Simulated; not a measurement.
# LaH2, HSE06 with spin-orbit coupling: a self-consistent calculation at fixed positions

Program: an electronic-structure code (development build), plane waves with its own PAW datasets. The cell is a known structure type with other elements put in, then strained and with its atoms displaced. It was generated, and needn't be a real material.

## Input

Lengths are in Å, energies in eV and positions fractional. Keys for the starting density, mixing and convergence are left out.

```yaml
crystal:
  lattice:
    - [0.007566, 2.7356, 2.741018]
    - [2.75138, -0.003696, 2.752279]
    - [2.746228, 2.74171, 0.001456]
  atoms:
    - { symbol: La, position: [0.991186, 0.007626, 0.961045] }
    - { symbol: H, position: [0.282052, 0.202235, 0.212633] }
    - { symbol: H, position: [0.728535, 0.728501, 0.78157] }
kpoints:
  mp_grid: { grid: [3, 3, 3], shift: [0, 0, 0] }
magnetization:
  noncollinear: true
  spin_orbit: true
scf:
  occupations: { method: fermi_dirac }
hamiltonian:
  pseudopotentials: { kind: paw_fr }
  xc: hse06
basis:
  ecutwfc: 420
```

## Result

The hybrid ran on the mesh above. Its free energy and density were then corrected to a 6×6×6 mesh, by adding the change that a PBE run showed between the two meshes.

- Free energy: -6286.7789 eV per cell, -2095.5930 eV per atom (its zero depends on the PAW datasets)
- Valence electrons: 13
- k-points at the start of the run: 14
- Spin: spinor wavefunctions, with every site's spin moment under 0.01 μB

Electrons near each atom are the smooth valence density's integral over a sphere (radii in Å: La 1.40, H 0.66). The spheres may overlap, only waves up to 11 Å⁻¹ are summed, and the values aren't ionic charges.

| Atom | Electrons |
|---|---|
| La 1 | 8.20 |
| H 2 | 0.70 |
| H 3 | 0.70 |

Long-wave Fourier components of the smooth valence density, as its integral over the cell times exp(-iG·r), in electrons:

| h k l | d, Å | Re | Im |
|---|---|---|---|
| 0 1 0 | 3.176 | 4.46 | -0.17 |
| 1 1 1 | 3.170 | 3.97 | 1.03 |
| 0 0 1 | 3.168 | 4.54 | 1.05 |
| 1 0 0 | 3.159 | 4.02 | 0.24 |
| 1 1 0 | 2.746 | 1.99 | -0.25 |
| 0 1 1 | 2.745 | 1.99 | 0.34 |
| 1 0 1 | 2.740 | 1.80 | 1.04 |
| 1 2 1 | 1.946 | 2.12 | 0.65 |
| 0 1 -1 | 1.943 | 2.16 | -0.19 |
| 1 1 2 | 1.940 | 2.00 | 0.81 |
| 1 -1 0 | 1.938 | 2.17 | -0.10 |
| 1 0 -1 | 1.937 | 2.12 | -0.29 |
| 2 1 1 | 1.936 | 2.15 | 0.54 |
| 1 2 0 | 1.659 | 0.49 | -0.02 |

A later search on this cell and these settings reached a lower state, so the state above isn't the ground state.
